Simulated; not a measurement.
# SnCs2I6, LDA: a self-consistent calculation at fixed positions

Program: an electronic-structure code (development build), plane waves with its own PAW datasets. The cell is strained, with displaced atoms. It was generated, and needn't be a real material.

## Input

Lengths are in Å, energies in eV and positions fractional. Keys for the starting density, mixing and convergence are left out.

```yaml
crystal:
  lattice:
    - [-0.246865, 6.001177, 5.915184]
    - [5.528107, -0.03749, 5.705808]
    - [5.54434, 5.808035, -0.053723]
  atoms:
    - { symbol: Sn, position: [0.000231, 0.983431, 0.034405] }
    - { symbol: Cs, position: [0.256165, 0.243709, 0.293699] }
    - { symbol: Cs, position: [0.745538, 0.732121, 0.734759] }
    - { symbol: I, position: [0.791953, 0.218411, 0.292819] }
    - { symbol: I, position: [0.18609, 0.799336, 0.257886] }
    - { symbol: I, position: [0.22765, 0.769651, 0.733642] }
    - { symbol: I, position: [0.749898, 0.256944, 0.743711] }
    - { symbol: I, position: [0.258687, 0.251847, 0.685962] }
    - { symbol: I, position: [0.728645, 0.781557, 0.24138] }
kpoints:
  mp_grid: { grid: [3, 3, 3], shift: [0.0, 0.0, 0.0] }
magnetization:
  spin_polarized: false
scf:
  occupations: { method: fermi_dirac }
  lower_state_search: "off"
hamiltonian:
  pseudopotentials: { kind: paw }
  xc: lda
basis:
  ecutwfc: 420
```

## Result

- Free energy: -61030.8846 eV per cell, -6781.2094 eV per atom (its zero depends on the PAW datasets)
- Energy extrapolated to zero smearing: -61030.8569 eV per cell
- Valence electrons: 134
- k-points at the start of the run: 14
- Spin: not polarised

Electrons near each atom are the smooth valence density's integral over a sphere (radii in Å: Sn 1.40, Cs 1.40, I 1.40). The spheres may overlap, only waves up to 11 Å⁻¹ are summed, and the values aren't ionic charges.

| Atom | Electrons |
|---|---|
| Sn 1 | 12.31 |
| Cs 2 | 6.69 |
| Cs 3 | 6.66 |
| I 4 | 15.11 |
| I 5 | 15.25 |
| I 6 | 15.07 |
| I 7 | 15.06 |
| I 8 | 15.10 |
| I 9 | 15.10 |

Long-wave Fourier components of the smooth valence density, as its integral over the cell times exp(-iG·r), in electrons:

| h k l | d, Å | Re | Im |
|---|---|---|---|
| 1 0 0 | 6.953 | 21.0 | 0.75 |
| 0 0 1 | 6.655 | -2.71 | -2.89 |
| 0 1 0 | 6.626 | 23.1 | 0.21 |
| 1 1 1 | 6.563 | 14.6 | 0.26 |
| 1 0 1 | 5.918 | 25.5 | -3.13 |
| 1 1 0 | 5.831 | 27.8 | 2.22 |
| 0 1 1 | 5.652 | 25.9 | -1.50 |
| 2 1 1 | 4.207 | -6.95 | -15.9 |
| 1 -1 0 | 4.169 | -1.46 | -4.76 |
| 1 0 -1 | 4.153 | -6.06 | 12.0 |
| 0 1 -1 | 4.103 | -6.23 | 20.1 |
| 1 1 2 | 4.010 | -8.12 | 8.77 |
| 1 2 1 | 3.970 | -5.59 | -3.08 |
| 2 0 1 | 3.630 | 16.0 | -8.19 |

This state isn't known to be the ground state.
